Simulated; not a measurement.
# YKS2, a composed functional: a self-consistent calculation at fixed positions

Program: an electronic-structure code (development build), plane waves with its own PAW datasets. The cell is strained, with displaced atoms. It was generated, and needn't be a real material.

## Input

Lengths are in Å, energies in eV and positions fractional. Keys for the starting density, mixing and convergence are left out.

```yaml
crystal:
  lattice:
    - [4.000168, 0.062023, 0.023137]
    - [-1.94637, 3.410323, 0.07907]
    - [0.006159, -2.10438, 7.111958]
  atoms:
    - { symbol: "Y", position: [0.459318, 0.952246, 0.478976] }
    - { symbol: K, position: [0.05052, 0.954772, 0.018354] }
    - { symbol: S, position: [0.178817, 0.361487, 0.672054] }
    - { symbol: S, position: [0.706496, 0.505643, 0.285746] }
kpoints:
  mp_grid: { grid: [5, 5, 3], shift: [0.5, 0.5, 0.0] }
magnetization:
  spin_polarized: false
scf:
  occupations: { method: methfessel_paxton, width: 0.2171 }
  lower_state_search: "off"
hamiltonian:
  pseudopotentials: { kind: paw }
  xc: { exchange: { rpw86: 0.3, pbe: 0.7 }, correlation: pbesol }
basis:
  ecutwfc: 420
```

## Result

- Free energy: -7239.2456 eV per cell, -1809.8114 eV per atom (its zero depends on the PAW datasets)
- Energy extrapolated to zero smearing: -7239.2456 eV per cell
- Valence electrons: 32
- k-points at the start of the run: 38
- Spin: not polarised

Electrons near each atom are the smooth valence density's integral over a sphere (radii in Å: Y 1.40, K 1.40, S 1.32). The spheres may overlap, only waves up to 11 Å⁻¹ are summed, and the values aren't ionic charges.

| Atom | Electrons |
|---|---|
| Y 1 | 8.95 |
| K 2 | 7.90 |
| S 3 | 5.45 |
| S 4 | 5.51 |

Long-wave Fourier components of the smooth valence density, as the integral over the cell of the density times exp(-iG·r), in electrons:

| h k l | d, Å | Re | Im |
|---|---|---|---|
| 0 0 1 | 7.165 | -5.12 | -2.60 |
| 0 0 2 | 3.582 | 6.56 | -1.09 |
| 1 0 0 | 3.477 | 0.09 | -3.09 |
| 1 -1 0 | 3.378 | 1.09 | -3.07 |
| 0 1 -1 | 3.366 | -1.27 | 0.99 |
| 0 1 0 | 3.324 | 5.61 | 0.93 |
| 1 0 -1 | 3.296 | 5.18 | -1.78 |
| 1 -1 1 | 3.235 | 3.60 | -3.53 |
| 1 0 1 | 2.984 | 13.8 | 2.22 |
| 1 -1 -1 | 2.902 | 13.1 | -3.91 |
| 0 1 -2 | 2.829 | 13.8 | 3.23 |
| 0 1 1 | 2.756 | 3.10 | 0.57 |
| 1 0 -2 | 2.669 | 2.45 | -0.14 |
| 1 -1 2 | 2.650 | 0.01 | -3.98 |

This state isn't known to be the ground state.
